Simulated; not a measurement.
# Co2AlNa2, PBEsol: a self-consistent calculation at fixed positions

Program: an electronic-structure code (development build), plane waves with its own PAW datasets. The cell is a known structure type with other elements put in, at an estimated volume. It was generated, and needn't be a real material.

## Input

Lengths are in Å, energies in eV and positions fractional. Keys for the starting density, mixing and convergence are left out.

```yaml
crystal:
  lattice:
    - [-1.929799, 2.589627, 4.01618]
    - [3.859598, 0.0, 0.0]
    - [1.929799, 2.589627, -4.01618]
  atoms:
    - { symbol: Co, position: [0.7242, 0.5, 0.7242] }
    - { symbol: Co, position: [0.2758, 0.5, 0.2758] }
    - { symbol: Al, position: [0.0, 0.0, 0.0] }
    - { symbol: Na, position: [0.29613, 0.79613, 0.70387] }
    - { symbol: Na, position: [0.70387, 0.20387, 0.29613] }
kpoints:
  mp_grid: { grid: [4, 5, 4], shift: [0.0, 0.5, 0.0] }
magnetization:
  spin_polarized: false
scf:
  occupations: { method: fermi_dirac }
  lower_state_search: "off"
hamiltonian:
  pseudopotentials: { kind: paw }
  xc: pbesol
basis:
  ecutwfc: 420
```

## Result

- Free energy: -13659.1947 eV per cell, -2731.8389 eV per atom (its zero depends on the PAW datasets)
- Energy extrapolated to zero smearing: -13659.0736 eV per cell
- Valence electrons: 55
- k-points at the start of the run: 27
- Spin: not polarised

Electrons near each atom are the smooth valence density's integral over a sphere (radii in Å: Co 1.39, Al 1.40, Na 1.40). The spheres may overlap, only waves up to 11 Å⁻¹ are summed, and the values aren't ionic charges.

| Atom | Electrons |
|---|---|
| Co 1 | 16.60 |
| Co 2 | 16.60 |
| Al 3 | 2.28 |
| Na 4 | 8.57 |
| Na 5 | 8.57 |

Long-wave Fourier components of the smooth valence density, as its integral over the cell times exp(-iG·r), in electrons:

| h k l | d, Å | Re | Im |
|---|---|---|---|
| 0 0 1 | 4.353 | -7.64 | 0.00 |
| 1 0 0 | 4.353 | -7.64 | 0.00 |
| 1 0 -1 | 4.016 | 17.4 | 0.00 |
| 0 1 0 | 3.479 | -22.1 | 0.00 |
| 1 -1 -1 | 3.479 | -22.1 | 0.00 |
| 0 1 1 | 3.095 | -8.89 | 0.00 |
| 1 -1 0 | 3.095 | -8.89 | 0.00 |
| 1 0 1 | 2.590 | -9.34 | 0.00 |
| 0 1 -1 | 2.451 | 13.8 | 0.00 |
| 1 1 0 | 2.451 | 13.8 | 0.00 |
| 1 -1 -2 | 2.451 | 13.8 | 0.00 |
| 2 -1 -1 | 2.451 | 13.8 | 0.00 |
| 1 0 -2 | 2.378 | 5.73 | 0.00 |
| 2 0 -1 | 2.378 | 5.73 | 0.00 |

This state isn't known to be the ground state.
